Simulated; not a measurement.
# Rb2Br6Au2, PBE: a self-consistent calculation at fixed positions

Program: an electronic-structure code (development build), plane waves with its own PAW datasets. The cell is a slab in vacuum. It was generated, and needn't be a real material.

## Input

Lengths are in Å, energies in eV and positions fractional. Keys for the starting density, mixing and convergence are left out.

```yaml
crystal:
  lattice:
    - [4.95793, 0.0, 0.0]
    - [0.019317, -5.063165, 0.0]
    - [0.0, 0.0, 19.440825]
  atoms:
    - { symbol: Rb, position: [0.482774, 0.527425, 0.067522] }
    - { symbol: Rb, position: [0.523123, 0.507831, 0.308769] }
    - { symbol: Br, position: [0.997224, 0.940367, 0.071989] }
    - { symbol: Br, position: [0.014282, 0.007839, 0.321258] }
    - { symbol: Br, position: [0.032429, 0.508199, 0.191894] }
    - { symbol: Br, position: [0.98671, 0.539291, 0.441874] }
    - { symbol: Br, position: [0.493568, 0.00917, 0.192508] }
    - { symbol: Br, position: [0.532466, 0.979371, 0.4517] }
    - { symbol: Au, position: [0.00777, 0.010132, 0.192672] }
    - { symbol: Au, position: [0.011117, 0.029347, 0.441768] }
kpoints:
  mp_grid: { grid: [4, 4, 1], shift: [0.5, 0.0, 0.0] }
magnetization:
  spin_polarized: false
scf:
  occupations: { method: fermi_dirac }
  lower_state_search: "off"
hamiltonian:
  pseudopotentials: { kind: paw }
  xc: pbe
basis:
  ecutwfc: 420
```

## Result

- Free energy: -49537.0404 eV per cell, -4953.7040 eV per atom (its zero depends on the PAW datasets)
- Energy extrapolated to zero smearing: -49537.0114 eV per cell
- Valence electrons: 98
- k-points at the start of the run: 8
- Spin: not polarised

Electrons near each atom are the smooth valence density's integral over a sphere (radii in Å: Rb 1.40, Br 1.40, Au 1.40). The spheres may overlap, only waves up to 11 Å⁻¹ are summed, and the values aren't ionic charges.

| Atom | Electrons |
|---|---|
| Rb 1 | 7.46 |
| Rb 2 | 7.47 |
| Br 3 | 6.25 |
| Br 4 | 6.35 |
| Br 5 | 6.29 |
| Br 6 | 6.19 |
| Br 7 | 6.31 |
| Br 8 | 6.23 |
| Au 9 | 18.19 |
| Au 10 | 18.06 |

Long-wave Fourier components of the smooth valence density, as its integral over the cell times exp(-iG·r), in electrons:

| h k l | d, Å | Re | Im |
|---|---|---|---|
| 0 0 1 | 19.441 | -11.1 | -62.6 |
| 0 0 2 | 9.720 | -0.37 | -1.23 |
| 0 0 3 | 6.480 | -23.6 | -19.6 |
| 0 1 0 | 5.063 | 28.2 | 1.10 |
| 1 0 0 | 4.958 | 28.5 | -1.75 |
| 0 1 1 | 4.900 | -10.2 | -14.5 |
| 0 1 -1 | 4.900 | -10.2 | 20.9 |
| 0 0 4 | 4.860 | 4.62 | 27.8 |
| 1 0 1 | 4.804 | -11.4 | -20.1 |
| 1 0 -1 | 4.804 | -8.32 | 16.6 |
| 0 1 2 | 4.490 | 2.72 | 2.01 |
| 0 1 -2 | 4.490 | -1.71 | 1.51 |
| 1 0 2 | 4.417 | -1.90 | 1.97 |
| 1 0 -2 | 4.417 | 2.14 | -0.12 |

This state isn't known to be the ground state.
